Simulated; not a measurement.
# InLuAu, PBE: a self-consistent calculation at fixed positions

Program: an electronic-structure code (development build), plane waves with its own PAW datasets. The cell is a known structure type with other elements put in, at an estimated volume. It was generated, and needn't be a real material.

## Input

Lengths are in Å, energies in eV and positions fractional. Keys for the starting density, mixing and convergence are left out.

```yaml
crystal:
  lattice:
    - [0.0, 3.307725, 3.307725]
    - [3.307725, 0.0, 3.307725]
    - [3.307725, 3.307725, 0.0]
  atoms:
    - { symbol: In, position: [0.0, 0.0, 0.0] }
    - { symbol: Lu, position: [0.5, 0.5, 0.5] }
    - { symbol: Au, position: [0.25, 0.25, 0.25] }
kpoints:
  mp_grid: { grid: [5, 5, 5], shift: [0.0, 0.0, 0.0] }
magnetization:
  spin_polarized: false
scf:
  occupations: { method: fermi_dirac }
  lower_state_search: "off"
hamiltonian:
  pseudopotentials: { kind: paw }
  xc: pbe
basis:
  ecutwfc: 420
```

## Result

- Free energy: -33481.4737 eV per cell, -11160.4912 eV per atom (its zero depends on the PAW datasets)
- Energy extrapolated to zero smearing: -33481.4316 eV per cell
- Valence electrons: 57
- k-points at the start of the run: 10
- Spin: not polarised

Electrons near each atom are the smooth valence density's integral over a sphere (radii in Å: In 1.40, Lu 1.40, Au 1.40). The spheres may overlap, only waves up to 11 Å⁻¹ are summed, and the values aren't ionic charges.

| Atom | Electrons |
|---|---|
| In 1 | 11.54 |
| Lu 2 | 22.85 |
| Au 3 | 18.03 |

Long-wave Fourier components of the smooth valence density, as the integral over the cell of the density times exp(-iG·r), in electrons:

| h k l | d, Å | Re | Im |
|---|---|---|---|
| 0 1 0 | 3.819 | -10.3 | -14.0 |
| 1 0 0 | 3.819 | -10.3 | -14.0 |
| 1 1 1 | 3.819 | -10.3 | 14.0 |
| 0 0 1 | 3.819 | -10.3 | -14.0 |
| 0 1 1 | 3.308 | 13.6 | 0.00 |
| 1 0 1 | 3.308 | 13.6 | 0.00 |
| 1 1 0 | 3.308 | 13.6 | 0.00 |
| 0 1 -1 | 2.339 | 29.1 | 0.00 |
| 1 0 -1 | 2.339 | 29.1 | 0.00 |
| 1 1 2 | 2.339 | 29.1 | 0.00 |
| 1 2 1 | 2.339 | 29.1 | 0.00 |
| 1 -1 0 | 2.339 | 29.1 | 0.00 |
| 2 1 1 | 2.339 | 29.1 | 0.00 |
| 1 2 0 | 1.995 | -7.84 | 6.87 |

This state isn't known to be the ground state.
